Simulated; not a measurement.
# PtV, PBE with spin-orbit coupling: a self-consistent calculation at fixed positions

Program: an electronic-structure code (development build), plane waves with its own PAW datasets. The cell is a known structure type with other elements put in, at an estimated volume. It was generated, and needn't be a real material.

## Input

Lengths are in Å, energies in eV and positions fractional. Keys for the starting density, mixing and convergence are left out.

```yaml
crystal:
  lattice:
    - [2.793303, 0.0, 0.0]
    - [0.0, 2.793303, 0.0]
    - [0.0, 0.0, 3.652937]
  atoms:
    - { symbol: Pt, position: [0.0, 0.0, 0.0] }
    - { symbol: V, position: [0.5, 0.5, 0.5] }
kpoints:
  mp_grid: { grid: [6, 6, 5], shift: [0.0, 0.0, 0.0] }
magnetization:
  noncollinear: true
  spin_orbit: true
scf:
  occupations: { method: gaussian, width: 0.0198 }
hamiltonian:
  pseudopotentials: { kind: paw_fr }
  xc: pbe
basis:
  ecutwfc: 420
```

## Result

- Free energy: -15471.0565 eV per cell, -7735.5283 eV per atom (its zero depends on the PAW datasets)
- Energy extrapolated to zero smearing: -15471.0557 eV per cell
- Valence electrons: 31
- k-points at the start of the run: 30
- Spin: spinor wavefunctions, with every site's spin moment under 0.01 μB

Electrons near each atom are the smooth valence density's integral over a sphere (radii in Å: Pt 1.40, V 1.40). The spheres may overlap, only waves up to 11 Å⁻¹ are summed, and the values aren't ionic charges.

| Atom | Electrons |
|---|---|
| Pt 1 | 17.20 |
| V 2 | 12.40 |

Long-wave Fourier components of the smooth valence density, as its integral over the cell times exp(-iG·r), in electrons:

| h k l | d, Å | Re | Im |
|---|---|---|---|
| 0 0 1 | 3.653 | 3.13 | 0.00 |
| 0 1 0 | 2.793 | 2.22 | 0.00 |
| 1 0 0 | 2.793 | 2.22 | 0.00 |
| 0 1 1 | 2.219 | 13.8 | 0.00 |
| 0 1 -1 | 2.219 | 13.8 | 0.00 |
| 1 0 1 | 2.219 | 13.8 | 0.00 |
| 1 0 -1 | 2.219 | 13.8 | 0.00 |
| 1 1 0 | 1.975 | 11.7 | 0.00 |
| 1 -1 0 | 1.975 | 11.7 | 0.00 |
| 0 0 2 | 1.827 | 10.4 | 0.00 |
| 1 1 1 | 1.737 | 0.07 | 0.00 |
| 1 1 -1 | 1.737 | 0.07 | 0.00 |
| 1 -1 1 | 1.737 | 0.07 | 0.00 |
| 1 -1 -1 | 1.737 | 0.07 | 0.00 |

A later search on this cell and these settings reached a state 3.4 meV per atom lower, so the state above isn't the ground state.
